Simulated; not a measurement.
# F6CaTl2Mo, RPBE: a self-consistent calculation at fixed positions

Program: an electronic-structure code (development build), plane waves with its own PAW datasets. The cell is a known structure type with other elements put in, at an estimated volume. It was generated, and needn't be a real material.

## Input

Lengths are in Å, energies in eV and positions fractional. Keys for the starting density, mixing and convergence are left out.

```yaml
crystal:
  lattice:
    - [0.0, 4.437144, 4.437144]
    - [4.437144, 0.0, 4.437144]
    - [4.437144, 4.437144, 0.0]
  atoms:
    - { symbol: F, position: [0.773, 0.227, 0.227] }
    - { symbol: F, position: [0.227, 0.773, 0.227] }
    - { symbol: F, position: [0.227, 0.773, 0.773] }
    - { symbol: F, position: [0.773, 0.227, 0.773] }
    - { symbol: F, position: [0.227, 0.227, 0.773] }
    - { symbol: F, position: [0.773, 0.773, 0.227] }
    - { symbol: Ca, position: [0.5, 0.5, 0.5] }
    - { symbol: Tl, position: [0.25, 0.25, 0.25] }
    - { symbol: Tl, position: [0.75, 0.75, 0.75] }
    - { symbol: Mo, position: [0.0, 0.0, 0.0] }
kpoints:
  mp_grid: { grid: [4, 4, 4], shift: [0.0, 0.0, 0.0] }
magnetization:
  spin_polarized: false
scf:
  occupations: { method: fermi_dirac, width: 0.0235 }
  lower_state_search: "off"
hamiltonian:
  pseudopotentials: { kind: paw }
  xc: rpbe
basis:
  ecutwfc: 420
```

## Result

- Free energy: -34569.3032 eV per cell, -3456.9303 eV per atom (its zero depends on the PAW datasets)
- Energy extrapolated to zero smearing: -34569.2774 eV per cell
- Valence electrons: 92
- k-points at the start of the run: 8
- Spin: not polarised

Electrons near each atom are the smooth valence density's integral over a sphere (radii in Å: F 0.96, Ca 1.40, Tl 1.40, Mo 1.40). The spheres may overlap, only waves up to 11 Å⁻¹ are summed, and the values aren't ionic charges.

| Atom | Electrons |
|---|---|
| F 1 | 6.73 |
| F 2 | 6.73 |
| F 3 | 6.73 |
| F 4 | 6.73 |
| F 5 | 6.73 |
| F 6 | 6.73 |
| Ca 7 | 8.36 |
| Tl 8 | 11.14 |
| Tl 9 | 11.14 |
| Mo 10 | 13.07 |

Long-wave Fourier components of the smooth valence density, as its integral over the cell times exp(-iG·r), in electrons:

| h k l | d, Å | Re | Im |
|---|---|---|---|
| 0 0 1 | 5.124 | 8.96 | 0.00 |
| 0 1 0 | 5.124 | 8.96 | 0.00 |
| 1 0 0 | 5.124 | 8.96 | 0.00 |
| 1 1 1 | 5.124 | 8.96 | 0.00 |
| 0 1 1 | 4.437 | 11.8 | 0.00 |
| 1 0 1 | 4.437 | 11.8 | 0.00 |
| 1 1 0 | 4.437 | 11.8 | 0.00 |
| 0 1 -1 | 3.138 | 18.0 | 0.00 |
| 1 0 -1 | 3.138 | 18.0 | 0.00 |
| 1 1 2 | 3.138 | 18.0 | 0.00 |
| 1 2 1 | 3.138 | 18.0 | 0.00 |
| 1 -1 0 | 3.138 | 18.0 | 0.00 |
| 2 1 1 | 3.138 | 18.0 | 0.00 |
| 0 1 2 | 2.676 | 0.37 | 0.00 |

This state isn't known to be the ground state.
